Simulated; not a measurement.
# LaAg2, r2SCANh: a self-consistent calculation at fixed positions

Program: an electronic-structure code (development build), plane waves with its own PAW datasets. The cell is a known structure type with other elements put in, at an estimated volume. It was generated, and needn't be a real material.

## Input

Lengths are in Å, energies in eV and positions fractional. Keys for the starting density, mixing and convergence are left out.

```yaml
crystal:
  lattice:
    - [2.321612, 4.02115, 0.0]
    - [-2.321612, 4.02115, 0.0]
    - [0.0, 0.0, 4.081121]
  atoms:
    - { symbol: La, position: [0.0, 0.0, 0.0] }
    - { symbol: Ag, position: [0.3333, 0.3334, 0.5] }
    - { symbol: Ag, position: [0.6666, 0.6667, 0.5] }
kpoints:
  mp_grid: { grid: [3, 3, 3], shift: [0, 0, 0] }
magnetization:
  spin_polarized: false
scf:
  occupations: { method: fermi_dirac }
hamiltonian:
  pseudopotentials: { kind: paw }
  xc: r2scanh
basis:
  ecutwfc: 500
```

## Result

The hybrid ran on the mesh above. Its free energy and density were then corrected to a 5×5×5 mesh, by adding the change that an r2SCAN run showed between the two meshes.

- Free energy: -21472.7663 eV per cell, -7157.5888 eV per atom (its zero depends on the PAW datasets)
- Valence electrons: 49
- k-points at the start of the run: 8
- Spin: not polarised

Electrons near each atom are the smooth valence density's integral over a sphere (radii in Å: La 1.40, Ag 1.40). The spheres may overlap, only waves up to 11 Å⁻¹ are summed, and the values aren't ionic charges.

| Atom | Electrons |
|---|---|
| La 1 | 8.09 |
| Ag 2 | 18.21 |
| Ag 3 | 18.21 |

Long-wave Fourier components of the smooth valence density, as its integral over the cell times exp(-iG·r), in electrons:

| h k l | d, Å | Re | Im |
|---|---|---|---|
| 0 0 1 | 4.081 | -24.3 | 0.00 |
| 1 1 0 | 4.021 | -9.11 | 0.00 |
| 0 1 0 | 4.021 | -9.11 | 0.00 |
| 1 0 0 | 4.021 | -9.11 | 0.00 |
| 1 1 1 | 2.864 | 15.8 | 0.00 |
| 1 1 -1 | 2.864 | 15.8 | 0.00 |
| 0 1 1 | 2.864 | 15.8 | 0.00 |
| 0 1 -1 | 2.864 | 15.8 | 0.00 |
| 1 0 1 | 2.864 | 15.8 | 0.00 |
| 1 0 -1 | 2.864 | 15.8 | 0.00 |
| 1 2 0 | 2.322 | 22.2 | -0.01 |
| 2 1 0 | 2.322 | 22.2 | 0.01 |
| 1 -1 0 | 2.322 | 22.2 | 0.01 |
| 0 0 2 | 2.041 | 18.6 | 0.00 |

This state isn't known to be the ground state.
